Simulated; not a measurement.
# SiPAu2Ca2, a composed functional: a self-consistent calculation at fixed positions

Program: an electronic-structure code (development build), plane waves with its own PAW datasets. The cell is a crystal's, with a point defect. It was generated, and needn't be a real material.

## Input

Lengths are in Å, energies in eV and positions fractional. Keys for the starting density, mixing and convergence are left out.

```yaml
crystal:
  lattice:
    - [4.379818, -0.011092, -0.07428]
    - [-2.199515, 3.759288, -0.092939]
    - [-0.13771, -0.278467, 7.8578]
  atoms:
    - { symbol: Si, position: [0.326834, 0.670906, 0.75063] }
    - { symbol: P, position: [0.66957, 0.343207, 0.250605] }
    - { symbol: Au, position: [0.343904, 0.666817, 0.255769] }
    - { symbol: Au, position: [0.674109, 0.321508, 0.750045] }
    - { symbol: Ca, position: [0.986384, 0.995733, 0.990499] }
    - { symbol: Ca, position: [0.994698, 0.988071, 0.500501] }
kpoints:
  mp_grid: { grid: [3, 3, 2], shift: [0, 0, 0] }
magnetization:
  spin_polarized: false
scf:
  occupations: { method: gaussian, width: 0.1871 }
hamiltonian:
  pseudopotentials: { kind: paw }
  xc: { exchange: pbe, correlation: pbe, exx: { coeff: 0.255 } }
total_charge: 1
basis:
  ecutwfc: 420
```

## Result

The hybrid ran on the mesh above. Its free energy and density were then corrected to a 5×5×3 mesh, by adding the change that a PBE run showed between the two meshes.

- Free energy: -31342.1475 eV per cell, -5223.6912 eV per atom (its zero depends on the PAW datasets)
- Valence electrons: 66
- k-points at the start of the run: 10
- Spin: not polarised

Electrons near each atom are the smooth valence density's integral over a sphere (radii in Å: Si 1.40, P 1.39, Au 1.40, Ca 1.40). The spheres may overlap, only waves up to 11 Å⁻¹ are summed, and the values aren't ionic charges.

| Atom | Electrons |
|---|---|
| Si 1 | 3.27 |
| P 2 | 4.43 |
| Au 3 | 17.89 |
| Au 4 | 17.97 |
| Ca 5 | 8.33 |
| Ca 6 | 8.34 |

Long-wave Fourier components of the smooth valence density, as its integral over the cell times exp(-iG·r), in electrons:

| h k l | d, Å | Re | Im |
|---|---|---|---|
| 0 0 1 | 7.840 | -0.66 | -0.38 |
| 0 0 2 | 3.920 | -19.5 | 1.85 |
| 1 -1 0 | 3.791 | -3.47 | 0.51 |
| 1 0 0 | 3.769 | -2.97 | 2.43 |
| 0 1 0 | 3.747 | -2.01 | -0.54 |
| 1 0 -1 | 3.486 | 19.5 | -1.45 |
| 0 1 -1 | 3.477 | -19.7 | -2.59 |
| 1 -1 1 | 3.421 | 19.0 | -1.20 |
| 1 -1 -1 | 3.406 | -18.6 | 1.61 |
| 1 0 1 | 3.313 | -18.6 | 2.75 |
| 0 1 1 | 3.292 | 19.6 | 1.08 |
| 1 0 -2 | 2.810 | 22.1 | -0.67 |
| 0 1 -2 | 2.809 | 22.6 | 1.20 |
| 1 -1 2 | 2.733 | 21.7 | -0.23 |

This state isn't known to be the ground state.
